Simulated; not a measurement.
# Sr2Cu2Sb2, a composed functional: a self-consistent calculation at fixed positions

Program: an electronic-structure code (development build), plane waves with its own PAW datasets. The cell is a known structure type with other elements put in, at an estimated volume. It was generated, and needn't be a real material.

## Input

Lengths are in Å, energies in eV and positions fractional. Keys for the starting density, mixing and convergence are left out.

```yaml
crystal:
  lattice:
    - [4.60814, 0.0, 0.0]
    - [0.0, 4.60814, 0.0]
    - [0.0, 0.0, 7.877217]
  atoms:
    - { symbol: Sr, position: [0.0, 0.5, 0.168], spin: 0.0 }
    - { symbol: Sr, position: [0.5, 0.0, 0.832], spin: 0.0 }
    - { symbol: Cu, position: [0.0, 0.0, 0.0], spin: 1.0 }
    - { symbol: Cu, position: [0.5, 0.5, 0.0], spin: 1.0 }
    - { symbol: Sb, position: [0.0, 0.5, 0.708], spin: 0.0 }
    - { symbol: Sb, position: [0.5, 0.0, 0.292], spin: 0.0 }
kpoints:
  mp_grid: { grid: [2, 2, 1], shift: [0, 0, 0] }
magnetization:
  spin_polarized: true
scf:
  occupations: { method: fermi_dirac }
hamiltonian:
  pseudopotentials: { kind: paw }
  xc:
    exchange: pbe
    correlation: pbe
    exx: { coeff: 0.441, omega: 0.165 }
basis:
  ecutwfc: 420
```

## Result

The hybrid ran on the mesh above. Its free energy and density were then corrected to a 4×4×3 mesh, by adding the change that a PBE run showed between the two meshes.

- Free energy: -33327.9762 eV per cell, -5554.6627 eV per atom (its zero depends on the PAW datasets)
- Valence electrons: 88
- Spin: collinear
- Total spin moment of the cell: about 0.5 μB

Electrons near each atom are the smooth valence density's integral over a sphere (radii in Å: Sr 1.40, Cu 1.40, Sb 1.40). The spheres may overlap, only waves up to 11 Å⁻¹ are summed, and the values aren't ionic charges. The spin moments are the program's own, from other spheres that don't overlap.

| Atom | Electrons | Spin moment, μB |
|---|---|---|
| Sr 1 | 8.24 | 0.03 |
| Sr 2 | 8.24 | 0.02 |
| Cu 3 | 18.47 | 0.08 |
| Cu 4 | 18.47 | 0.08 |
| Sb 5 | 13.00 | 0.25 |
| Sb 6 | 13.00 | -0.25 |

Long-wave Fourier components of the smooth valence density, as the integral over the cell of the density times exp(-iG·r), in electrons:

| h k l | d, Å | Re | Im |
|---|---|---|---|
| 0 0 1 | 7.877 | 37.8 | -0.01 |
| 0 1 1 | 3.978 | 0.00 | -10.4 |
| 0 1 -1 | 3.978 | 0.00 | 10.4 |
| 1 0 1 | 3.978 | 0.00 | 10.4 |
| 1 0 -1 | 3.978 | 0.00 | -10.4 |
| 0 0 2 | 3.939 | 7.43 | 0.02 |
| 1 1 0 | 3.258 | 1.49 | 0.00 |
| 1 -1 0 | 3.258 | 1.49 | 0.00 |
| 1 1 1 | 3.011 | 29.3 | 0.00 |
| 1 1 -1 | 3.011 | 29.3 | 0.00 |
| 1 -1 1 | 3.011 | 29.3 | 0.00 |
| 1 -1 -1 | 3.011 | 29.3 | 0.00 |
| 0 1 2 | 2.994 | 0.00 | 16.8 |
| 0 1 -2 | 2.994 | 0.00 | -16.8 |

This state isn't known to be the ground state. The atoms' spin moments are those before the correction to the finer mesh.
